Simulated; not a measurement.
# La2Cu2Si2, a composed functional: a self-consistent calculation at fixed positions

Program: an electronic-structure code (development build), plane waves with its own PAW datasets. The cell is strained, with displaced atoms. It was generated, and needn't be a real material.

## Input

Lengths are in Å, energies in eV and positions fractional. Keys for the starting density, mixing and convergence are left out.

```yaml
crystal:
  lattice:
    - [4.210358, 0.108443, 0.13933]
    - [-2.011264, 3.665528, -0.122159]
    - [0.266376, -0.115887, 7.910149]
  atoms:
    - { symbol: La, position: [0.964353, 0.997305, 0.983928] }
    - { symbol: La, position: [0.018975, 0.013378, 0.485948] }
    - { symbol: Cu, position: [0.281086, 0.624414, 0.237234], spin: 1.0 }
    - { symbol: Cu, position: [0.653693, 0.322817, 0.763407], spin: 1.0 }
    - { symbol: Si, position: [0.35333, 0.687843, 0.752606] }
    - { symbol: Si, position: [0.632285, 0.311226, 0.248798] }
kpoints:
  mp_grid: { grid: [5, 5, 3], shift: [0, 0, 0] }
magnetization:
  spin_polarized: true
scf:
  occupations: { method: fermi_dirac, width: 0.0118 }
hamiltonian:
  pseudopotentials: { kind: paw }
  xc:
    exchange: pbe
    correlation: pbe
    exx: [{ coeff: 0.195, omega: 1.191 }, { coeff: 0.052 }]
basis:
  ecutwfc: 420
```

## Result

- Free energy: -27030.0393 eV per cell, -4505.0066 eV per atom (its zero depends on the PAW datasets)
- Energy extrapolated to zero smearing: -27030.0393 eV per cell
- Valence electrons: 68
- k-points at the start of the run: 38
- Spin: collinear, with every site's spin moment under 0.01 μB

Electrons near each atom are the smooth valence density's integral over a sphere (radii in Å: La 1.40, Cu 1.40, Si 1.40). The spheres may overlap, only waves up to 11 Å⁻¹ are summed, and the values aren't ionic charges.

| Atom | Electrons |
|---|---|
| La 1 | 8.27 |
| La 2 | 8.22 |
| Cu 3 | 18.72 |
| Cu 4 | 18.75 |
| Si 5 | 3.46 |
| Si 6 | 3.47 |

Long-wave Fourier components of the smooth valence density, as the integral over the cell of the density times exp(-iG·r), in electrons:

| h k l | d, Å | Re | Im |
|---|---|---|---|
| 0 0 1 | 7.894 | 3.08 | 0.11 |
| 0 0 2 | 3.947 | -24.4 | 2.44 |
| 1 0 0 | 3.741 | -3.70 | -2.06 |
| 0 1 0 | 3.715 | -8.76 | -3.44 |
| 1 -1 0 | 3.576 | -7.59 | 0.18 |
| 1 0 1 | 3.440 | -26.5 | -4.11 |
| 0 1 -1 | 3.402 | -23.0 | -3.95 |
| 1 -1 1 | 3.350 | 21.8 | 2.01 |
| 1 0 -1 | 3.323 | 24.3 | 6.97 |
| 0 1 1 | 3.321 | 20.1 | 4.35 |
| 1 -1 -1 | 3.172 | -24.4 | 0.03 |
| 1 0 2 | 2.778 | 14.1 | 2.92 |
| 1 -1 2 | 2.752 | 25.5 | 2.48 |
| 0 1 -2 | 2.748 | 19.4 | 0.63 |

This state isn't known to be the ground state.
